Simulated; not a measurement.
# S2CrCu, a composed functional: a self-consistent calculation at fixed positions

Program: an electronic-structure code (development build), plane waves with its own PAW datasets. The cell matches entry 1537383 of the Crystallography Open Database, at 1.025 times its volume per atom.

## Input

Lengths are in Å, energies in eV and positions fractional. Keys for the starting density, mixing and convergence are left out.

```yaml
crystal:
  lattice:
    - [1.76049068, 1.01641617, 6.34220297]
    - [-1.76049068, 1.01641617, 6.34220297]
    - [0.0, -2.03284242, 6.34220297]
  atoms:
    - { symbol: S, position: [0.26, 0.26, 0.26] }
    - { symbol: Cr, position: [0.86, 0.86, 0.86] }
    - { symbol: S, position: [0.13, 0.13, 0.13] }
    - { symbol: Cu, position: [0.0, 0.0, 0.0] }
kpoints:
  mp_grid: { grid: [6, 6, 6], shift: [0.0, 0.0, 0.0] }
magnetization:
  spin_polarized: false
scf:
  occupations: { method: tetrahedron }
  lower_state_search: "off"
hamiltonian:
  pseudopotentials: { kind: paw }
  xc: { exchange: r2scan, correlation: pbe }
basis:
  ecutwfc: 500
```

## Result

- Free energy: -11825.2123 eV per cell, -2956.3031 eV per atom (its zero depends on the PAW datasets)
- Valence electrons: 45
- k-points at the start of the run: 32
- Spin: not polarised

Electrons near each atom are the smooth valence density's integral over a sphere (radii in Å: S 1.32, Cr 1.40, Cu 1.40). The spheres may overlap, only waves up to 11 Å⁻¹ are summed, and the values aren't ionic charges.

| Atom | Electrons |
|---|---|
| S 1 | 5.62 |
| Cr 2 | 13.63 |
| S 3 | 5.50 |
| Cu 4 | 18.36 |

Long-wave Fourier components of the smooth valence density, as its integral over the cell times exp(-iG·r), in electrons:

| h k l | d, Å | Re | Im |
|---|---|---|---|
| 1 1 1 | 6.342 | 3.80 | 7.71 |
| 2 2 2 | 3.171 | 18.0 | -4.27 |
| 0 0 1 | 3.011 | 22.2 | 2.71 |
| 0 1 0 | 3.011 | 22.2 | 2.71 |
| 1 0 0 | 3.011 | 22.2 | 2.71 |
| 0 1 1 | 2.904 | 10.0 | 6.89 |
| 1 1 0 | 2.904 | 10.0 | 6.89 |
| 1 0 1 | 2.904 | 10.0 | 6.89 |
| 1 2 1 | 2.567 | 5.70 | -3.29 |
| 1 1 2 | 2.567 | 5.70 | -3.29 |
| 2 1 1 | 2.567 | 5.70 | -3.29 |
| 2 2 1 | 2.380 | 9.14 | -7.61 |
| 1 2 2 | 2.380 | 9.14 | -7.61 |
| 2 1 2 | 2.380 | 9.14 | -7.61 |

This state isn't known to be the ground state.
